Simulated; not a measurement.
# Zn2Al4O8C, r2SCAN: a self-consistent calculation at fixed positions

Program: an electronic-structure code (development build), plane waves with its own PAW datasets. The cell is a crystal's, with a point defect. It was generated, and needn't be a real material.

## Input

Lengths are in Å, energies in eV and positions fractional. Keys for the starting density, mixing and convergence are left out.

```yaml
crystal:
  lattice:
    - [-0.001663, 4.109148, 4.129202]
    - [4.061626, -0.03118, 4.158718]
    - [3.999496, 4.076534, 0.030951]
  atoms:
    - { symbol: Zn, position: [0.968014, 0.002507, 0.006107] }
    - { symbol: Zn, position: [0.262543, 0.235372, 0.266843] }
    - { symbol: Al, position: [0.630651, 0.617629, 0.607705] }
    - { symbol: Al, position: [0.122885, 0.620322, 0.630698] }
    - { symbol: Al, position: [0.615858, 0.642691, 0.110019] }
    - { symbol: Al, position: [0.59571, 0.146074, 0.63677] }
    - { symbol: O, position: [0.350922, 0.377501, 0.38175] }
    - { symbol: O, position: [0.383966, 0.871709, 0.845115] }
    - { symbol: O, position: [0.363388, 0.382201, 0.880405] }
    - { symbol: O, position: [0.878736, 0.396602, 0.864264] }
    - { symbol: O, position: [0.857866, 0.377497, 0.40106] }
    - { symbol: O, position: [0.858701, 0.871023, 0.875116] }
    - { symbol: O, position: [0.39133, 0.839568, 0.380352] }
    - { symbol: O, position: [0.879125, 0.873546, 0.34856] }
    - { symbol: C, position: [0.009183, 0.589916, 0.302307] }
kpoints:
  mp_grid: { grid: [4, 4, 4], shift: [0.5, 0.0, 0.0] }
magnetization:
  spin_polarized: false
scf:
  occupations: { method: fermi_dirac }
  lower_state_search: "off"
hamiltonian:
  pseudopotentials: { kind: paw }
  xc: r2scan
total_charge: 2
basis:
  ecutwfc: 500
```

## Result

- Free energy: -13635.7729 eV per cell, -909.0515 eV per atom (its zero depends on the PAW datasets)
- Energy extrapolated to zero smearing: -13635.7611 eV per cell
- Valence electrons: 86
- k-points at the start of the run: 32
- Spin: not polarised

Electrons near each atom are the smooth valence density's integral over a sphere (radii in Å: Zn 1.40, Al 1.40, O 0.95, C 1.06). The spheres may overlap, only waves up to 11 Å⁻¹ are summed, and the values aren't ionic charges.

| Atom | Electrons |
|---|---|
| Zn 1 | 13.38 |
| Zn 2 | 13.42 |
| Al 3 | 3.47 |
| Al 4 | 2.91 |
| Al 5 | 2.84 |
| Al 6 | 2.62 |
| O 7 | 5.87 |
| O 8 | 5.75 |
| O 9 | 5.81 |
| O 10 | 5.78 |
| O 11 | 5.85 |
| O 12 | 5.84 |
| O 13 | 5.83 |
| O 14 | 5.94 |
| C 15 | 4.01 |

Long-wave Fourier components of the smooth valence density, as its integral over the cell times exp(-iG·r), in electrons:

| h k l | d, Å | Re | Im |
|---|---|---|---|
| 0 1 0 | 4.769 | 4.43 | -4.79 |
| 1 0 0 | 4.723 | 9.38 | -6.44 |
| 1 1 1 | 4.720 | 11.8 | 12.2 |
| 0 0 1 | 4.672 | 5.57 | -9.66 |
| 1 1 0 | 4.128 | -3.97 | 3.24 |
| 1 0 1 | 4.108 | -0.23 | 0.88 |
| 0 1 1 | 4.031 | 3.58 | 1.36 |
| 2 1 1 | 2.913 | 17.8 | 0.14 |
| 0 1 -1 | 2.911 | 15.9 | 0.60 |
| 1 2 1 | 2.906 | 14.4 | 0.32 |
| 1 -1 0 | 2.900 | 14.5 | 1.60 |
| 1 0 -1 | 2.863 | 16.2 | 5.11 |
| 1 1 2 | 2.855 | 16.8 | -4.26 |
| 1 2 0 | 2.496 | 8.86 | 8.66 |

This state isn't known to be the ground state.
